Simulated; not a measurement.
# Sb4Zr4Ru4, r2SCAN: a self-consistent calculation at fixed positions

Program: an electronic-structure code (development build), plane waves with its own PAW datasets. The cell is a known structure type with other elements put in, then strained and with its atoms displaced. It was generated, and needn't be a real material.

## Input

Lengths are in Å, energies in eV and positions fractional. Keys for the starting density, mixing and convergence are left out.

```yaml
crystal:
  lattice:
    - [6.844435, 0.022491, -0.008145]
    - [0.014157, 4.298007, -0.023987]
    - [-0.009407, -0.044015, 7.878278]
  atoms:
    - { symbol: Sb, position: [0.268353, 0.253199, 0.091789] }
    - { symbol: Sb, position: [0.226674, 0.795284, 0.61011] }
    - { symbol: Sb, position: [0.738397, 0.227318, 0.412249] }
    - { symbol: Sb, position: [0.734112, 0.781551, 0.890203] }
    - { symbol: Zr, position: [0.525032, 0.262389, 0.686117] }
    - { symbol: Zr, position: [0.972497, 0.761335, 0.190423] }
    - { symbol: Zr, position: [0.038198, 0.25126, 0.792648] }
    - { symbol: Zr, position: [0.472293, 0.730527, 0.298491] }
    - { symbol: Ru, position: [0.649555, 0.213759, 0.061287] }
    - { symbol: Ru, position: [0.856846, 0.739975, 0.572481] }
    - { symbol: Ru, position: [0.167731, 0.238393, 0.453162] }
    - { symbol: Ru, position: [0.320367, 0.732986, 0.926966] }
kpoints:
  mp_grid: { grid: [3, 4, 3], shift: [0.0, 0.5, 0.0] }
magnetization:
  spin_polarized: false
scf:
  occupations: { method: cold, width: 0.1216 }
  lower_state_search: "off"
hamiltonian:
  pseudopotentials: { kind: paw }
  xc: r2scan
basis:
  ecutwfc: 500
```

## Result

- Free energy: -66344.6812 eV per cell, -5528.7234 eV per atom (its zero depends on the PAW datasets)
- Energy extrapolated to zero smearing: -66344.6822 eV per cell
- Valence electrons: 172
- k-points at the start of the run: 18
- Spin: not polarised

Electrons near each atom are the smooth valence density's integral over a sphere (radii in Å: Sb 1.40, Zr 1.40, Ru 1.40). The spheres may overlap, only waves up to 11 Å⁻¹ are summed, and the values aren't ionic charges.

| Atom | Electrons |
|---|---|
| Sb 1 | 13.53 |
| Sb 2 | 13.74 |
| Sb 3 | 13.48 |
| Sb 4 | 13.53 |
| Zr 5 | 10.03 |
| Zr 6 | 9.85 |
| Zr 7 | 10.04 |
| Zr 8 | 9.91 |
| Ru 9 | 15.33 |
| Ru 10 | 15.34 |
| Ru 11 | 15.34 |
| Ru 12 | 15.36 |

Long-wave Fourier components of the smooth valence density, as its integral over the cell times exp(-iG·r), in electrons:

| h k l | d, Å | Re | Im |
|---|---|---|---|
| 0 0 1 | 7.878 | -1.29 | 6.06 |
| 1 0 0 | 6.844 | -0.63 | -3.36 |
| 1 0 -1 | 5.173 | -19.1 | -5.31 |
| 1 0 1 | 5.161 | -15.2 | 3.21 |
| 0 1 0 | 4.298 | 7.28 | -0.43 |
| 0 0 2 | 3.939 | 22.4 | -4.35 |
| 0 1 -1 | 3.791 | 13.8 | 2.10 |
| 0 1 1 | 3.755 | -14.4 | 2.44 |
| 1 1 0 | 3.651 | 0.48 | 8.61 |
| 1 -1 0 | 3.629 | 1.50 | -2.80 |
| 2 0 0 | 3.422 | -31.5 | -5.35 |
| 1 0 -2 | 3.417 | 7.93 | 2.73 |
| 1 0 2 | 3.410 | -7.85 | -4.78 |
| 1 1 -1 | 3.326 | -3.51 | 6.27 |

This state isn't known to be the ground state.
